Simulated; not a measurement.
# Nd2O2I2, PBE: a self-consistent calculation at fixed positions

Program: an electronic-structure code (development build), plane waves with its own PAW datasets. The cell is a known structure type with other elements put in, then strained and with its atoms displaced. It was generated, and needn't be a real material.

## Input

Lengths are in Å, energies in eV and positions fractional. Keys for the starting density, mixing and convergence are left out.

```yaml
crystal:
  lattice:
    - [4.305737, 0.029962, -0.043303]
    - [0.029962, 4.442582, -0.090239]
    - [-0.073092, -0.152314, 7.263123]
  atoms:
    - { symbol: Nd, position: [0.915587, 0.517947, 0.172343] }
    - { symbol: Nd, position: [0.477458, 0.00685, 0.815552] }
    - { symbol: O, position: [0.031336, 0.011307, 0.006788] }
    - { symbol: O, position: [0.481876, 0.492093, 0.969577] }
    - { symbol: I, position: [0.956554, 0.537021, 0.681853] }
    - { symbol: I, position: [0.456969, 0.963861, 0.333349] }
kpoints:
  mp_grid: { grid: [4, 4, 3], shift: [0.5, 0.0, 0.0] }
magnetization:
  spin_polarized: false
scf:
  occupations: { method: fermi_dirac }
  lower_state_search: "off"
hamiltonian:
  pseudopotentials: { kind: paw }
  xc: pbe
basis:
  ecutwfc: 420
```

## Result

- Free energy: -30827.4927 eV per cell, -5137.9154 eV per atom (its zero depends on the PAW datasets)
- Energy extrapolated to zero smearing: -30826.8609 eV per cell
- Valence electrons: 74
- k-points at the start of the run: 24
- Spin: not polarised

Electrons near each atom are the smooth valence density's integral over a sphere (radii in Å: Nd 1.40, O 0.95, I 1.40). The spheres may overlap, only waves up to 11 Å⁻¹ are summed, and the values aren't ionic charges.

| Atom | Electrons |
|---|---|
| Nd 1 | 11.45 |
| Nd 2 | 11.47 |
| O 3 | 5.56 |
| O 4 | 5.59 |
| I 5 | 15.20 |
| I 6 | 15.19 |

Long-wave Fourier components of the smooth valence density, as the integral over the cell of the density times exp(-iG·r), in electrons:

| h k l | d, Å | Re | Im |
|---|---|---|---|
| 0 0 1 | 7.258 | 7.83 | 1.94 |
| 0 1 0 | 4.439 | 0.06 | 6.04 |
| 1 0 0 | 4.305 | -1.24 | 1.78 |
| 0 1 -1 | 3.858 | -2.52 | 4.18 |
| 1 0 -1 | 3.735 | 1.95 | -5.33 |
| 0 1 1 | 3.720 | -0.43 | -9.89 |
| 1 0 1 | 3.671 | 0.18 | 5.66 |
| 0 0 2 | 3.629 | -13.7 | 1.96 |
| 1 1 0 | 3.111 | -23.6 | -9.32 |
| 1 -1 0 | 3.070 | -22.1 | -11.0 |
| 1 1 -1 | 2.905 | 17.4 | 2.05 |
| 0 1 -2 | 2.868 | 0.36 | -26.4 |
| 1 -1 1 | 2.842 | 13.9 | -0.20 |
| 1 1 1 | 2.816 | 6.22 | -0.82 |

This state isn't known to be the ground state. Spin polarisation was switched off, and a magnetic state may lie much lower.
